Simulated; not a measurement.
# AlH3, r2SCAN: a self-consistent calculation at fixed positions

Program: an electronic-structure code (development build), plane waves with its own PAW datasets. The system is an isolated atom, molecule or cluster in a periodic box.

## Input

Lengths are in Å, energies in eV and positions fractional. Keys for the starting density, mixing and convergence are left out.

```yaml
crystal:
  lattice:
    - [10.496884, 0.0, 0.0]
    - [0.0, 11.024073, 0.0]
    - [0.0, 0.0, 10.795474]
  atoms:
    - { symbol: Al, position: [0.512316432, 0.510333175, 0.46761083], spin: 1.0 }
    - { symbol: H, position: [0.545322329, 0.391833964, 0.40951276], spin: 0.0 }
    - { symbol: H, position: [0.425074239, 0.608166036, 0.417714545], spin: 0.0 }
    - { symbol: H, position: [0.574925761, 0.548103672, 0.59048724], spin: 0.0 }
kpoints:
  mp_grid: { grid: [1, 1, 1], shift: [0.0, 0.0, 0.0] }
magnetization:
  spin_polarized: true
scf:
  occupations: { method: fermi_dirac }
hamiltonian:
  pseudopotentials: { kind: paw }
  xc: r2scan
basis:
  ecutwfc: 500
total_charge: 1
```

## Result

- Free energy: -577.7799 eV per cell, -144.4450 eV per atom (its zero depends on the PAW datasets)
- Energy extrapolated to zero smearing: -577.7414 eV per cell
- Valence electrons: 5
- k-points at the start of the run: 1
- Spin: collinear
- Total spin moment of the cell: about 1.0 μB

Electrons near each atom are the smooth valence density's integral over a sphere (radii in Å: Al 1.40, H 0.66). The spheres may overlap, only waves up to 11 Å⁻¹ are summed, and the values aren't ionic charges. The spin moments are the program's own, from other spheres that don't overlap.

| Atom | Electrons | Spin moment, μB |
|---|---|---|
| Al 1 | 2.29 | 0.01 |
| H 2 | 0.69 | 0.07 |
| H 3 | 0.64 | 0.18 |
| H 4 | 0.58 | 0.32 |

Long-wave Fourier components of the smooth valence density, as its integral over the cell times exp(-iG·r), in electrons:

| h k l | d, Å | Re | Im |
|---|---|---|---|
| 0 1 0 | 11.024 | -4.22 | 0.34 |
| 0 0 1 | 10.796 | -4.27 | -0.94 |
| 1 0 0 | 10.497 | -4.48 | 0.40 |
| 0 1 1 | 7.713 | 3.42 | 0.38 |
| 0 1 -1 | 7.713 | 3.80 | -1.00 |
| 1 1 0 | 7.602 | 4.14 | -0.66 |
| 1 -1 0 | 7.602 | 3.42 | -0.13 |
| 1 0 1 | 7.526 | 3.57 | 0.53 |
| 1 0 -1 | 7.526 | 4.08 | -1.19 |
| 1 1 1 | 6.215 | -3.13 | -0.34 |
| 1 1 -1 | 6.215 | -3.95 | 1.49 |
| 1 -1 1 | 6.215 | -2.88 | -0.28 |
| 1 -1 -1 | 6.215 | -2.97 | 0.45 |
| 0 2 0 | 5.512 | 2.37 | -0.56 |

This state isn't known to be the ground state.
